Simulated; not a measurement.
# Y4Zn4As6, PBE: a self-consistent calculation at fixed positions

Program: an electronic-structure code (development build), plane waves with its own PAW datasets. The cell is a known structure type with other elements put in, at an estimated volume. It was generated, and needn't be a real material.

## Input

Lengths are in Å, energies in eV and positions fractional. Keys for the starting density, mixing and convergence are left out.

```yaml
crystal:
  lattice:
    - [0.0, 4.173733, 0.0]
    - [7.862901, -2.086866, 0.0]
    - [-0.932542, 2.086866, -9.357303]
  atoms:
    - { symbol: "Y", position: [0.26674, 0.86919, 0.33571] }
    - { symbol: "Y", position: [0.73326, 0.13081, 0.66429] }
    - { symbol: "Y", position: [0.39395, 0.73768, 0.94978] }
    - { symbol: "Y", position: [0.60605, 0.26232, 0.05022] }
    - { symbol: Zn, position: [0.04012, 0.76594, 0.6857] }
    - { symbol: Zn, position: [0.95988, 0.23406, 0.3143] }
    - { symbol: Zn, position: [0.41019, 0.47324, 0.65286] }
    - { symbol: Zn, position: [0.58981, 0.52676, 0.34714] }
    - { symbol: As, position: [0.07743, 0.02999, 0.87513] }
    - { symbol: As, position: [0.92257, 0.97001, 0.12487] }
    - { symbol: As, position: [0.15341, 0.50649, 0.19967] }
    - { symbol: As, position: [0.84659, 0.49351, 0.80033] }
    - { symbol: As, position: [0.38709, 0.2341, 0.45992] }
    - { symbol: As, position: [0.61291, 0.7659, 0.54008] }
kpoints:
  mp_grid: { grid: [5, 3, 2], shift: [0.0, 0.5, 0.0] }
magnetization:
  spin_polarized: false
scf:
  occupations: { method: fermi_dirac }
  lower_state_search: "off"
hamiltonian:
  pseudopotentials: { kind: paw }
  xc: pbe
basis:
  ecutwfc: 420
```

## Result

- Free energy: -57817.5137 eV per cell, -4129.8224 eV per atom (its zero depends on the PAW datasets)
- Energy extrapolated to zero smearing: -57817.3917 eV per cell
- Valence electrons: 182
- k-points at the start of the run: 16
- Spin: not polarised

Electrons near each atom are the smooth valence density's integral over a sphere (radii in Å: Y 1.40, Zn 1.40, As 1.40). The spheres may overlap, only waves up to 11 Å⁻¹ are summed, and the values aren't ionic charges.

| Atom | Electrons |
|---|---|
| Y 1 | 8.83 |
| Y 2 | 8.83 |
| Y 3 | 8.79 |
| Y 4 | 8.79 |
| Zn 5 | 11.41 |
| Zn 6 | 11.41 |
| Zn 7 | 11.37 |
| Zn 8 | 11.37 |
| As 9 | 14.21 |
| As 10 | 14.21 |
| As 11 | 14.24 |
| As 12 | 14.24 |
| As 13 | 14.30 |
| As 14 | 14.30 |

Long-wave Fourier components of the smooth valence density, as its integral over the cell times exp(-iG·r), in electrons:

| h k l | d, Å | Re | Im |
|---|---|---|---|
| 0 0 1 | 9.357 | -12.0 | 0.00 |
| 0 1 0 | 7.824 | -6.02 | 0.00 |
| 0 1 -1 | 6.319 | 24.9 | 0.00 |
| 0 1 1 | 5.729 | -1.51 | 0.00 |
| 0 0 2 | 4.679 | -14.2 | 0.00 |
| 0 1 -2 | 4.203 | 11.2 | 0.00 |
| 1 0 0 | 3.963 | 6.58 | 0.00 |
| 1 -1 1 | 3.963 | 6.58 | 0.00 |
| 1 -1 0 | 3.922 | 18.0 | 0.00 |
| 1 0 1 | 3.922 | 18.0 | 0.00 |
| 0 2 0 | 3.912 | 7.18 | 0.00 |
| 0 1 2 | 3.851 | 31.0 | 0.00 |
| 0 2 -1 | 3.744 | 22.9 | 0.00 |
| 0 2 1 | 3.488 | 34.3 | 0.00 |

This state isn't known to be the ground state.
